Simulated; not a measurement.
# Ba2CaOsO6, LDA with spin-orbit coupling: a self-consistent calculation at fixed positions

Program: an electronic-structure code (development build), plane waves with its own PAW datasets. The cell is strained, with displaced atoms. It was generated, and needn't be a real material.

## Input

Lengths are in Å, energies in eV and positions fractional. Keys for the starting density, mixing and convergence are left out.

```yaml
crystal:
  lattice:
    - [-0.02263, 4.179387, 4.147791]
    - [4.18428, -0.023885, 4.149046]
    - [4.169351, 4.165713, -0.008957]
  atoms:
    - { symbol: Ba, position: [0.212808, 0.230206, 0.26557] }
    - { symbol: Ba, position: [0.755187, 0.735745, 0.765259] }
    - { symbol: Ca, position: [0.493231, 0.505211, 0.494202] }
    - { symbol: Os, position: [0.009426, 0.999555, 0.985974] }
    - { symbol: O, position: [0.717291, 0.254022, 0.255052] }
    - { symbol: O, position: [0.197245, 0.769227, 0.283265] }
    - { symbol: O, position: [0.265018, 0.74026, 0.765969] }
    - { symbol: O, position: [0.843646, 0.206842, 0.757865] }
    - { symbol: O, position: [0.188677, 0.231311, 0.768384] }
    - { symbol: O, position: [0.763998, 0.793125, 0.196915] }
kpoints:
  mp_grid: { grid: [4, 4, 4], shift: [0.5, 0.5, 0.0] }
magnetization:
  noncollinear: true
  spin_orbit: true
scf:
  occupations: { method: fermi_dirac, width: 0.0279 }
hamiltonian:
  pseudopotentials: { kind: paw_fr }
  xc: lda
basis:
  ecutwfc: 420
```

## Result

- Free energy: -27825.2949 eV per cell, -2782.5295 eV per atom (its zero depends on the PAW datasets)
- Energy extrapolated to zero smearing: -27825.2899 eV per cell
- Valence electrons: 82
- k-points at the start of the run: 32
- Spin: spinor wavefunctions, with every site's spin moment under 0.01 μB

Electrons near each atom are the smooth valence density's integral over a sphere (radii in Å: Ba 1.40, Ca 1.40, Os 1.40, O 0.95). The spheres may overlap, only waves up to 11 Å⁻¹ are summed, and the values aren't ionic charges.

| Atom | Electrons |
|---|---|
| Ba 1 | 7.38 |
| Ba 2 | 7.37 |
| Ca 3 | 9.02 |
| Os 4 | 16.59 |
| O 5 | 5.60 |
| O 6 | 5.65 |
| O 7 | 5.64 |
| O 8 | 5.94 |
| O 9 | 5.85 |
| O 10 | 5.70 |

Long-wave Fourier components of the smooth valence density, as its integral over the cell times exp(-iG·r), in electrons:

| h k l | d, Å | Re | Im |
|---|---|---|---|
| 0 1 0 | 4.836 | 8.56 | 0.42 |
| 1 0 0 | 4.834 | 11.9 | -1.23 |
| 0 0 1 | 4.814 | 6.44 | 0.94 |
| 1 1 1 | 4.800 | 8.42 | -0.22 |
| 0 1 1 | 4.188 | 17.4 | 1.24 |
| 1 0 1 | 4.184 | 18.7 | 5.91 |
| 1 1 0 | 4.153 | 19.0 | -3.21 |
| 1 -1 0 | 2.973 | 14.0 | 2.95 |
| 1 0 -1 | 2.952 | 11.5 | -1.33 |
| 0 1 -1 | 2.951 | 13.0 | 0.68 |
| 1 1 2 | 2.947 | 12.0 | 7.38 |
| 1 2 1 | 2.946 | 12.4 | -0.25 |
| 2 1 1 | 2.944 | 14.5 | 1.69 |
| 1 -1 -1 | 2.530 | 10.5 | -1.36 |

This state isn't known to be the ground state.
